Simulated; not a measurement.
# As2Cd2Ca, PBE: a self-consistent calculation at fixed positions

Program: an electronic-structure code (development build), plane waves with its own PAW datasets. The cell matches entry 7221220 of the Crystallography Open Database, at 1.029 times its volume per atom.

## Input

Lengths are in Å, energies in eV and positions fractional. Keys for the starting density, mixing and convergence are left out.

```yaml
crystal:
  lattice:
    - [4.432891, 0.0, 0.0]
    - [-2.216445, 3.838998, 0.0]
    - [0.0, 0.0, 7.252536]
  atoms:
    - { symbol: As, position: [0.3333, 0.6667, 0.2382] }
    - { symbol: As, position: [0.6667, 0.3333, 0.7618] }
    - { symbol: Cd, position: [0.3333, 0.6667, 0.6331] }
    - { symbol: Cd, position: [0.6667, 0.3333, 0.3669] }
    - { symbol: Ca, position: [0.0, 0.0, 0.0] }
kpoints:
  mp_grid: { grid: [5, 5, 3], shift: [0.0, 0.0, 0.5] }
magnetization:
  spin_polarized: false
scf:
  occupations: { method: fermi_dirac }
  lower_state_search: "off"
hamiltonian:
  pseudopotentials: { kind: paw }
  xc: pbe
basis:
  ecutwfc: 420
```

## Result

- Free energy: -28041.0102 eV per cell, -5608.2020 eV per atom (its zero depends on the PAW datasets)
- Energy extrapolated to zero smearing: -28041.0083 eV per cell
- Valence electrons: 80
- k-points at the start of the run: 24
- Spin: not polarised

Electrons near each atom are the smooth valence density's integral over a sphere (radii in Å: As 1.40, Cd 1.40, Ca 1.40). The spheres may overlap, only waves up to 11 Å⁻¹ are summed, and the values aren't ionic charges.

| Atom | Electrons |
|---|---|
| As 1 | 14.11 |
| As 2 | 14.11 |
| Cd 3 | 18.73 |
| Cd 4 | 18.73 |
| Ca 5 | 8.40 |

Long-wave Fourier components of the smooth valence density, as its integral over the cell times exp(-iG·r), in electrons:

| h k l | d, Å | Re | Im |
|---|---|---|---|
| 0 0 1 | 7.253 | -14.0 | 0.00 |
| 0 1 0 | 3.839 | -20.4 | 0.00 |
| 1 0 0 | 3.839 | -20.4 | 0.00 |
| 1 -1 0 | 3.839 | -20.4 | 0.00 |
| 0 0 2 | 3.626 | -19.0 | 0.00 |
| 0 1 1 | 3.393 | 15.2 | 0.00 |
| 0 1 -1 | 3.393 | 14.8 | 0.00 |
| 1 0 1 | 3.393 | 14.8 | 0.00 |
| 1 0 -1 | 3.393 | 15.2 | 0.00 |
| 1 -1 1 | 3.393 | 15.2 | 0.00 |
| 1 -1 -1 | 3.393 | 14.8 | 0.00 |
| 0 1 2 | 2.636 | 38.7 | 0.00 |
| 0 1 -2 | 2.636 | -8.13 | 0.00 |
| 1 0 2 | 2.636 | -8.13 | 0.00 |

This state isn't known to be the ground state.
